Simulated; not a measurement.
# Cd6Lu2, r2SCAN: a self-consistent calculation at fixed positions

Program: an electronic-structure code (development build), plane waves with its own PAW datasets. The cell is a known structure type with other elements put in, at an estimated volume, with no exact symmetry. It was generated, and needn't be a real material.

## Input

Lengths are in Å, energies in eV and positions fractional. Keys for the starting density, mixing and convergence are left out.

```yaml
crystal:
  lattice:
    - [3.58999054, 5.31942273, -0.01808025]
    - [3.59038337, -5.31968894, -0.01775023]
    - [0.02394282, 0.00014956, -4.82489003]
  atoms:
    - { symbol: Cd, position: [0.298547, 0.098587, 0.785869] }
    - { symbol: Cd, position: [0.730768, 0.884733, 0.253869] }
    - { symbol: Cd, position: [0.128115, 0.329672, 0.267221] }
    - { symbol: Cd, position: [0.879833, 0.733389, 0.751372] }
    - { symbol: Lu, position: [0.364936, 0.642023, 0.730725] }
    - { symbol: Lu, position: [0.648497, 0.379317, 0.275739] }
    - { symbol: Cd, position: [0.833284, 0.190954, 0.768024] }
    - { symbol: Cd, position: [0.177943, 0.830316, 0.244692] }
kpoints:
  mp_grid: { grid: [3, 3, 4], shift: [0.0, 0.0, 0.5] }
magnetization:
  spin_polarized: false
scf:
  occupations: { method: fermi_dirac, width: 0.0281 }
  lower_state_search: "off"
hamiltonian:
  pseudopotentials: { kind: paw }
  xc: r2scan
basis:
  ecutwfc: 500
```

## Result

- Free energy: -79098.0535 eV per cell, -9887.2567 eV per atom (its zero depends on the PAW datasets)
- Energy extrapolated to zero smearing: -79098.0461 eV per cell
- Valence electrons: 170
- k-points at the start of the run: 18
- Spin: not polarised

Electrons near each atom are the smooth valence density's integral over a sphere (radii in Å: Cd 1.40, Lu 1.40). The spheres may overlap, only waves up to 11 Å⁻¹ are summed, and the values aren't ionic charges.

| Atom | Electrons |
|---|---|
| Cd 1 | 18.83 |
| Cd 2 | 18.84 |
| Cd 3 | 18.83 |
| Cd 4 | 18.87 |
| Lu 5 | 22.74 |
| Lu 6 | 22.72 |
| Cd 7 | 18.79 |
| Cd 8 | 18.83 |

Long-wave Fourier components of the smooth valence density, as its integral over the cell times exp(-iG·r), in electrons:

| h k l | d, Å | Re | Im |
|---|---|---|---|
| 0 1 0 | 5.952 | 2.45 | 4.55 |
| 1 0 0 | 5.951 | 6.63 | 0.64 |
| 1 -1 0 | 5.320 | 3.80 | -0.27 |
| 0 0 1 | 4.825 | -1.80 | -0.30 |
| 1 0 1 | 3.763 | 12.9 | -4.50 |
| 0 1 1 | 3.763 | -2.11 | 4.81 |
| 0 1 -1 | 3.733 | 17.8 | -7.80 |
| 1 0 -1 | 3.733 | -8.02 | 0.40 |
| 1 1 0 | 3.590 | 18.0 | -0.37 |
| 1 -1 1 | 3.574 | -8.34 | -4.47 |
| 1 -1 -1 | 3.574 | 7.96 | -2.46 |
| 1 -2 0 | 3.180 | 0.78 | -15.0 |
| 2 -1 0 | 3.180 | 2.58 | 9.86 |
| 0 2 0 | 2.976 | -34.1 | 11.8 |

This state isn't known to be the ground state.
